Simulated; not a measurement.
# PrP, a composed functional +U: a self-consistent calculation at fixed positions

Program: an electronic-structure code (development build), plane waves with its own PAW datasets. The cell is a known structure type with other elements put in, at an estimated volume. It was generated, and needn't be a real material.

## Input

Lengths are in Å, energies in eV and positions fractional. Keys for the starting density, mixing and convergence are left out.

```yaml
crystal:
  lattice:
    - [0.0, 2.88267, 2.88267]
    - [2.88267, 0.0, 2.88267]
    - [2.88267, 2.88267, 0.0]
  atoms:
    - { symbol: Pr, position: [0.0, 0.0, 0.0] }
    - { symbol: P, position: [0.5, 0.5, 0.5] }
kpoints:
  mp_grid: { grid: [5, 5, 5], shift: [0.0, 0.0, 0.0] }
magnetization:
  spin_polarized: false
scf:
  occupations: { method: fermi_dirac }
hamiltonian:
  pseudopotentials: { kind: paw }
  xc:
    exchange: { pbe: { weight: 1.0, kappa: 0.839, mu: 0.1444 } }
    correlation: pbesol
  hubbard:
    projectors: all-electron-ortho-atomic
    sites: [{ species: Pr, l: f, u_eff: 2.09 }]
basis:
  ecutwfc: 420
```

## Result

- Free energy: -7610.6671 eV per cell, -3805.3336 eV per atom (its zero depends on the PAW datasets)
- Energy extrapolated to zero smearing: -7610.6421 eV per cell
- Valence electrons: 18
- k-points at the start of the run: 63 (the crystal's symmetry wasn't imposed)
- Spin: not polarised

Electrons near each atom are the smooth valence density's integral over a sphere (radii in Å: Pr 1.40, P 1.39). The spheres may overlap, only waves up to 11 Å⁻¹ are summed, and the values aren't ionic charges.

| Atom | Electrons |
|---|---|
| Pr 1 | 10.42 |
| P 2 | 4.61 |

Eigenvalues of the Hubbard occupation matrices (for one spin):

- Pr 1 4f: 0.01 0.02 0.02 0.02 0.05 0.05 0.91

Long-wave Fourier components of the smooth valence density, as its integral over the cell times exp(-iG·r), in electrons:

| h k l | d, Å | Re | Im |
|---|---|---|---|
| 0 0 1 | 3.329 | 4.11 | 0.00 |
| 0 1 0 | 3.329 | 4.11 | 0.00 |
| 1 0 0 | 3.329 | 4.11 | 0.00 |
| 1 1 1 | 3.329 | 4.11 | 0.00 |
| 0 1 1 | 2.883 | 6.89 | 0.00 |
| 1 0 1 | 2.883 | 6.89 | 0.00 |
| 1 1 0 | 2.883 | 6.89 | 0.00 |
| 1 2 1 | 2.038 | 2.84 | 0.00 |
| 2 1 1 | 2.038 | 2.88 | 0.00 |
| 0 1 -1 | 2.038 | 2.84 | 0.00 |
| 1 0 -1 | 2.038 | 2.87 | 0.00 |
| 1 1 2 | 2.038 | 2.87 | 0.00 |
| 1 -1 0 | 2.038 | 2.84 | 0.00 |
| 1 1 -1 | 1.738 | 1.44 | 0.00 |

This state isn't known to be the ground state.
